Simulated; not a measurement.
# Si2Al2Sr3, PBE: a self-consistent calculation at fixed positions

Program: an electronic-structure code (development build), plane waves with its own PAW datasets. The cell matches entry 7221268 of the Crystallography Open Database, at 1.047 times its volume per atom.

## Input

Lengths are in Å, energies in eV and positions fractional. Keys for the starting density, mixing and convergence are left out.

```yaml
crystal:
  lattice:
    - [0.0, 0.0, 4.899379]
    - [4.13274, 0.0, 0.0]
    - [2.06637, 9.641876, -2.449689]
  atoms:
    - { symbol: Si, position: [0.361, 0.639, 0.722] }
    - { symbol: Si, position: [0.639, 0.361, 0.278] }
    - { symbol: Al, position: [0.434, 0.066, 0.868] }
    - { symbol: Al, position: [0.566, 0.934, 0.132] }
    - { symbol: Sr, position: [0.0, 0.5, 0.0] }
    - { symbol: Sr, position: [0.185, 0.815, 0.37] }
    - { symbol: Sr, position: [0.815, 0.185, 0.63] }
kpoints:
  mp_grid: { grid: [4, 5, 2], shift: [0.0, 0.5, 0.5] }
magnetization:
  spin_polarized: false
scf:
  occupations: { method: fermi_dirac }
  lower_state_search: "off"
hamiltonian:
  pseudopotentials: { kind: paw }
  xc: pbe
basis:
  ecutwfc: 420
```

## Result

- Free energy: -12982.1753 eV per cell, -1854.5965 eV per atom (its zero depends on the PAW datasets)
- Energy extrapolated to zero smearing: -12982.1357 eV per cell
- Valence electrons: 44
- k-points at the start of the run: 20
- Spin: not polarised

Electrons near each atom are the smooth valence density's integral over a sphere (radii in Å: Si 1.40, Al 1.40, Sr 1.40). The spheres may overlap, only waves up to 11 Å⁻¹ are summed, and the values aren't ionic charges.

| Atom | Electrons |
|---|---|
| Si 1 | 3.24 |
| Si 2 | 3.24 |
| Al 3 | 2.16 |
| Al 4 | 2.16 |
| Sr 5 | 8.03 |
| Sr 6 | 8.03 |
| Sr 7 | 8.03 |

Long-wave Fourier components of the smooth valence density, as its integral over the cell times exp(-iG·r), in electrons:

| h k l | d, Å | Re | Im |
|---|---|---|---|
| 0 0 1 | 9.642 | -1.04 | 0.00 |
| 0 0 2 | 4.821 | 0.94 | 0.00 |
| 1 0 0 | 4.748 | 6.26 | 0.00 |
| 1 0 -1 | 4.748 | 6.26 | 0.00 |
| 0 1 0 | 4.041 | -1.64 | 0.00 |
| 0 1 1 | 4.041 | -1.64 | 0.00 |
| 1 0 -2 | 3.897 | -2.55 | 0.00 |
| 1 0 1 | 3.897 | -2.55 | 0.00 |
| 0 1 2 | 3.476 | -12.1 | 0.00 |
| 0 1 -1 | 3.476 | -12.1 | 0.00 |
| 0 0 3 | 3.214 | 13.2 | 0.00 |
| 1 1 0 | 3.159 | 6.23 | 0.00 |
| 1 -1 -1 | 3.159 | 6.23 | 0.00 |
| 1 0 -3 | 3.030 | 14.2 | 0.00 |

This state isn't known to be the ground state.
